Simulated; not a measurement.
# PrNi2Si2, revPBE: a self-consistent calculation at fixed positions

Program: an electronic-structure code (development build), plane waves with its own PAW datasets. The cell is strained, with displaced atoms. It was generated, and needn't be a real material.

## Input

Lengths are in Å, energies in eV and positions fractional. Keys for the starting density, mixing and convergence are left out.

```yaml
crystal:
  lattice:
    - [-0.116671, 3.832222, -0.023537]
    - [3.992123, -0.116671, -0.010038]
    - [1.949667, 1.885775, -4.844296]
  atoms:
    - { symbol: Pr, position: [0.986567, 0.973465, 0.948917] }
    - { symbol: Ni, position: [0.719089, 0.176073, 0.520193] }
    - { symbol: Ni, position: [0.259288, 0.792445, 0.505585] }
    - { symbol: Si, position: [0.371417, 0.33248, 0.241867] }
    - { symbol: Si, position: [0.661583, 0.542849, 0.79754] }
kpoints:
  mp_grid: { grid: [5, 5, 4], shift: [0.0, 0.0, 0.5] }
magnetization:
  spin_polarized: false
scf:
  occupations: { method: fermi_dirac }
  lower_state_search: "off"
hamiltonian:
  pseudopotentials: { kind: paw }
  xc: revpbe
basis:
  ecutwfc: 420
```

## Result

- Free energy: -19905.6587 eV per cell, -3981.1317 eV per atom (its zero depends on the PAW datasets)
- Energy extrapolated to zero smearing: -19905.4858 eV per cell
- Valence electrons: 57
- k-points at the start of the run: 50
- Spin: not polarised

Electrons near each atom are the smooth valence density's integral over a sphere (radii in Å: Pr 1.40, Ni 1.38, Si 1.40). The spheres may overlap, only waves up to 11 Å⁻¹ are summed, and the values aren't ionic charges.

| Atom | Electrons |
|---|---|
| Pr 1 | 10.68 |
| Ni 2 | 18.05 |
| Ni 3 | 18.16 |
| Si 4 | 4.05 |
| Si 5 | 4.08 |

Long-wave Fourier components of the smooth valence density, as its integral over the cell times exp(-iG·r), in electrons:

| h k l | d, Å | Re | Im |
|---|---|---|---|
| 0 0 1 | 4.827 | -22.3 | 5.39 |
| 0 1 1 | 3.692 | -5.53 | 2.54 |
| 0 1 0 | 3.678 | 15.1 | 1.19 |
| 1 0 1 | 3.573 | 5.88 | 3.46 |
| 1 0 0 | 3.543 | 1.22 | 0.60 |
| 1 -1 0 | 2.847 | -19.1 | -0.59 |
| 1 1 1 | 2.682 | -17.8 | 0.75 |
| 0 1 2 | 2.511 | 10.0 | 2.63 |
| 0 1 -1 | 2.497 | -5.32 | -2.14 |
| 1 0 2 | 2.478 | 2.35 | 2.63 |
| 1 -1 1 | 2.458 | 27.4 | -1.90 |
| 1 0 -1 | 2.448 | 8.53 | -0.27 |
| 1 -1 -1 | 2.447 | 27.3 | -0.25 |
| 0 0 2 | 2.414 | 25.8 | -1.35 |

This state isn't known to be the ground state.
